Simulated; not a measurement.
# Rb3, r2SCAN: a self-consistent calculation at fixed positions

Program: an electronic-structure code (development build), plane waves with its own PAW datasets. The system is an isolated atom, molecule or cluster in a periodic box.

## Input

Lengths are in Å, energies in eV and positions fractional. Keys for the starting density, mixing and convergence are left out.

```yaml
crystal:
  lattice:
    - [9.233862, 0.0, 0.0]
    - [0.0, 11.109145, 0.0]
    - [0.0, 0.0, 16.020165]
  atoms:
    - { symbol: Rb, position: [0.442497754, 0.378118348, 0.532958219], spin: 0.3333 }
    - { symbol: Rb, position: [0.557502246, 0.621881652, 0.738078637], spin: 0.3333 }
    - { symbol: Rb, position: [0.486550897, 0.416673497, 0.261921363], spin: 0.3333 }
kpoints:
  mp_grid: { grid: [1, 1, 1], shift: [0.0, 0.0, 0.0] }
magnetization:
  spin_polarized: true
scf:
  occupations: { method: methfessel_paxton, width: 0.0267 }
hamiltonian:
  pseudopotentials: { kind: paw }
  xc: r2scan
basis:
  ecutwfc: 500
```

## Result

- Free energy: -9832.5948 eV per cell, -3277.5316 eV per atom (its zero depends on the PAW datasets)
- Energy extrapolated to zero smearing: -9832.5948 eV per cell
- Valence electrons: 27
- k-points at the start of the run: 1
- Spin: collinear
- Total spin moment of the cell: about 1.0 μB

Electrons near each atom are the smooth valence density's integral over a sphere (radii in Å: Rb 1.40). The spheres may overlap, only waves up to 11 Å⁻¹ are summed, and the values aren't ionic charges. The spin moments are the program's own, from other spheres that don't overlap.

| Atom | Electrons | Spin moment, μB |
|---|---|---|
| Rb 1 | 7.43 | -0.04 |
| Rb 2 | 7.43 | 0.13 |
| Rb 3 | 7.43 | 0.15 |

Long-wave Fourier components of the smooth valence density, as its integral over the cell times exp(-iG·r), in electrons:

| h k l | d, Å | Re | Im |
|---|---|---|---|
| 0 0 1 | 16.020 | -9.91 | 1.78 |
| 0 1 0 | 11.109 | -19.1 | -4.17 |
| 1 0 0 | 9.234 | -22.7 | -0.69 |
| 0 1 1 | 9.129 | -1.58 | 5.12 |
| 0 1 -1 | 9.129 | 15.0 | 5.33 |
| 0 0 2 | 8.010 | -8.19 | -2.97 |
| 1 0 1 | 8.000 | 5.44 | 1.44 |
| 1 0 -1 | 8.000 | 11.0 | 3.49 |
| 1 1 0 | 7.101 | 12.5 | 4.27 |
| 1 -1 0 | 7.101 | 20.3 | -3.16 |
| 0 1 2 | 6.497 | 5.95 | -3.89 |
| 0 1 -2 | 6.497 | 7.14 | -7.75 |
| 1 1 1 | 6.492 | 5.39 | -8.21 |
| 1 1 -1 | 6.492 | -13.0 | -4.07 |

This state isn't known to be the ground state.
